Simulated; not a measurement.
# Sn2S2Ni3, r2SCAN +U: a self-consistent calculation at fixed positions

Program: an electronic-structure code (development build), plane waves with its own PAW datasets. The cell is disordered. It was generated, and needn't be a real material.

## Input

Lengths are in Å, energies in eV and positions fractional. Keys for the starting density, mixing and convergence are left out.

```yaml
crystal:
  lattice:
    - [5.411123, 1.345332, -0.549722]
    - [0.182355, 5.077049, -0.35782]
    - [-0.22252, 0.190362, 4.469989]
  atoms:
    - { symbol: Sn, position: [0.040199, 0.707573, 0.502685] }
    - { symbol: S, position: [0.210762, 0.478591, 0.022219] }
    - { symbol: S, position: [0.565863, 0.449817, 0.774174] }
    - { symbol: Ni, position: [0.673362, 0.888482, 0.850432] }
    - { symbol: Ni, position: [0.513368, 0.707718, 0.298299] }
    - { symbol: Ni, position: [0.310578, 0.186233, 0.482744] }
    - { symbol: Sn, position: [0.84019, 0.222103, 0.250181] }
kpoints:
  mp_grid: { grid: [4, 4, 4], shift: [0.5, 0.5, 0.5] }
magnetization:
  spin_polarized: false
scf:
  occupations: { method: gaussian, width: 0.0202 }
  lower_state_search: "off"
hamiltonian:
  pseudopotentials: { kind: paw }
  xc: r2scan
  hubbard:
    projectors: all-electron-ortho-atomic
    sites: [{ species: Ni, l: d, u_eff: 6.37 }]
basis:
  ecutwfc: 500
```

## Result

- Free energy: -31413.6684 eV per cell, -4487.6669 eV per atom (its zero depends on the PAW datasets)
- Energy extrapolated to zero smearing: -31413.6680 eV per cell
- Valence electrons: 94
- k-points at the start of the run: 32
- Spin: not polarised

Electrons near each atom are the smooth valence density's integral over a sphere (radii in Å: Sn 1.40, S 1.32, Ni 1.38). The spheres may overlap, only waves up to 11 Å⁻¹ are summed, and the values aren't ionic charges.

| Atom | Electrons |
|---|---|
| Sn 1 | 12.28 |
| S 2 | 5.39 |
| S 3 | 5.39 |
| Ni 4 | 17.56 |
| Ni 5 | 17.63 |
| Ni 6 | 17.64 |
| Sn 7 | 12.28 |

Eigenvalues of the Hubbard occupation matrices (for one spin):

- Ni 4 3d: 0.86 0.91 0.92 0.95 0.96
- Ni 5 3d: 0.85 0.88 0.93 0.96 0.97
- Ni 6 3d: 0.83 0.90 0.94 0.95 0.97

Long-wave Fourier components of the smooth valence density, as the integral over the cell of the density times exp(-iG·r), in electrons:

| h k l | d, Å | Re | Im |
|---|---|---|---|
| 1 0 0 | 5.330 | -15.9 | 4.86 |
| 0 1 0 | 4.888 | 5.05 | 8.98 |
| 0 0 1 | 4.438 | -17.0 | -10.9 |
| 1 1 0 | 4.241 | -15.5 | -0.15 |
| 1 0 -1 | 3.658 | 1.89 | 19.3 |
| 0 1 1 | 3.300 | -2.63 | 13.4 |
| 0 1 -1 | 3.271 | 4.60 | -2.41 |
| 1 1 -1 | 3.228 | 25.5 | 18.2 |
| 1 0 1 | 3.207 | -7.13 | 21.3 |
| 1 -1 0 | 3.186 | 9.28 | 16.4 |
| 1 1 1 | 2.926 | -14.6 | -14.1 |
| 1 -1 -1 | 2.699 | -12.4 | 17.2 |
| 2 1 0 | 2.675 | 12.0 | 25.7 |
| 2 0 0 | 2.665 | -1.23 | -3.34 |

This state isn't known to be the ground state. Spin polarisation was switched off, and a magnetic state may lie much lower.
